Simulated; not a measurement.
# BaTiO3, HSE06: a self-consistent calculation at fixed positions

Program: an electronic-structure code (development build), plane waves with its own PAW datasets. The cell matches entry 1513252 of the Crystallography Open Database, at 0.999 times its volume per atom.

## Input

Lengths are in Å, energies in eV and positions fractional. Keys for the starting density, mixing and convergence are left out.

```yaml
crystal:
  lattice:
    - [3.98951513, 0.0, 0.0]
    - [0.0, 3.98951513, 0.0]
    - [0.0, 0.0, 4.04020262]
  atoms:
    - { symbol: Ba, position: [0.0, 0.0, 0.0] }
    - { symbol: Ti, position: [0.5, 0.5, 0.476], spin: 1.0 }
    - { symbol: O, position: [0.5, 0.5, 0.043] }
    - { symbol: O, position: [0.0, 0.5, 0.533] }
    - { symbol: O, position: [0.5, 0.0, 0.533] }
kpoints:
  mp_grid: { grid: [3, 3, 3], shift: [0, 0, 0] }
magnetization:
  spin_polarized: true
scf:
  occupations: { method: methfessel_paxton, width: 0.0595 }
hamiltonian:
  pseudopotentials: { kind: paw }
  xc: hse06
basis:
  ecutwfc: 420
```

## Result

The hybrid ran on the mesh above. Its free energy and density were then corrected to a 5×5×5 mesh, by adding the change that a PBE run showed between the two meshes.

- Free energy: -10163.4556 eV per cell, -2032.6911 eV per atom (its zero depends on the PAW datasets)
- Valence electrons: 40
- k-points at the start of the run: 6
- Spin: collinear, with every site's spin moment under 0.01 μB

Electrons near each atom are the smooth valence density's integral over a sphere (radii in Å: Ba 1.40, Ti 1.40, O 0.95). The spheres may overlap, only waves up to 11 Å⁻¹ are summed, and the values aren't ionic charges.

| Atom | Electrons |
|---|---|
| Ba 1 | 7.43 |
| Ti 2 | 11.93 |
| O 3 | 5.79 |
| O 4 | 5.75 |
| O 5 | 5.75 |

Long-wave Fourier components of the smooth valence density, as its integral over the cell times exp(-iG·r), in electrons:

| h k l | d, Å | Re | Im |
|---|---|---|---|
| 0 0 1 | 4.040 | -8.43 | -0.56 |
| 0 1 0 | 3.990 | -8.47 | 0.00 |
| 1 0 0 | 3.990 | -8.47 | 0.00 |
| 0 1 1 | 2.839 | 5.58 | 2.24 |
| 0 1 -1 | 2.839 | 5.58 | -2.24 |
| 1 0 1 | 2.839 | 5.58 | 2.24 |
| 1 0 -1 | 2.839 | 5.58 | -2.24 |
| 1 1 0 | 2.821 | 5.40 | 0.00 |
| 1 -1 0 | 2.821 | 5.40 | 0.00 |
| 1 1 1 | 2.313 | 6.92 | -3.37 |
| 1 1 -1 | 2.313 | 6.92 | 3.37 |
| 1 -1 1 | 2.313 | 6.92 | -3.37 |
| 1 -1 -1 | 2.313 | 6.92 | 3.37 |
| 0 0 2 | 2.020 | 13.8 | -2.72 |

This state isn't known to be the ground state. A hybrid can settle in a wrong state on a partly filled d or f shell, so these values are doubtful.
